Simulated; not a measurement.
# Cu2Y2B2, PBEsol: a self-consistent calculation at fixed positions

Program: an electronic-structure code (development build), plane waves with its own PAW datasets. The cell is a known structure type with other elements put in, at an estimated volume. It was generated, and needn't be a real material.

## Input

Lengths are in Å, energies in eV and positions fractional. Keys for the starting density, mixing and convergence are left out.

```yaml
crystal:
  lattice:
    - [3.891948, 0.0, 0.0]
    - [-1.945974, 3.370528, 0.0]
    - [0.0, 0.0, 6.989927]
  atoms:
    - { symbol: Cu, position: [0.3333, 0.6667, 0.25] }
    - { symbol: Cu, position: [0.6666, 0.3333, 0.75] }
    - { symbol: "Y", position: [0.0, 0.0, 0.0] }
    - { symbol: "Y", position: [0.0, 0.0, 0.5] }
    - { symbol: B, position: [0.3333, 0.6667, 0.75] }
    - { symbol: B, position: [0.6666, 0.3333, 0.25] }
kpoints:
  mp_grid: { grid: [5, 5, 3], shift: [0.0, 0.0, 0.0] }
magnetization:
  spin_polarized: false
scf:
  occupations: { method: fermi_dirac }
  lower_state_search: "off"
hamiltonian:
  pseudopotentials: { kind: paw }
  xc: pbesol
basis:
  ecutwfc: 420
```

## Result

- Free energy: -21073.9363 eV per cell, -3512.3227 eV per atom (its zero depends on the PAW datasets)
- Energy extrapolated to zero smearing: -21073.8402 eV per cell
- Valence electrons: 66
- k-points at the start of the run: 18
- Spin: not polarised

Electrons near each atom are the smooth valence density's integral over a sphere (radii in Å: Cu 1.40, Y 1.40, B 1.15). The spheres may overlap, only waves up to 11 Å⁻¹ are summed, and the values aren't ionic charges.

| Atom | Electrons |
|---|---|
| Cu 1 | 18.81 |
| Cu 2 | 18.81 |
| Y 3 | 8.90 |
| Y 4 | 8.90 |
| B 5 | 2.60 |
| B 6 | 2.60 |

Long-wave Fourier components of the smooth valence density, as its integral over the cell times exp(-iG·r), in electrons:

| h k l | d, Å | Re | Im |
|---|---|---|---|
| 0 0 2 | 3.495 | -22.1 | 0.00 |
| 0 1 0 | 3.370 | -4.99 | 0.00 |
| 1 0 0 | 3.370 | -5.00 | -0.01 |
| 1 -1 0 | 3.370 | -5.00 | -0.01 |
| 0 1 1 | 3.036 | 22.9 | 0.00 |
| 0 1 -1 | 3.036 | -22.9 | 0.00 |
| 1 0 1 | 3.036 | -22.9 | -0.01 |
| 1 0 -1 | 3.036 | 22.9 | 0.01 |
| 1 -1 1 | 3.036 | 22.9 | 0.01 |
| 1 -1 -1 | 3.036 | -22.9 | -0.01 |
| 0 1 2 | 2.426 | 21.7 | 0.00 |
| 0 1 -2 | 2.426 | 21.7 | 0.00 |
| 1 0 2 | 2.426 | 21.7 | 0.00 |
| 1 0 -2 | 2.426 | 21.7 | 0.00 |

This state isn't known to be the ground state.
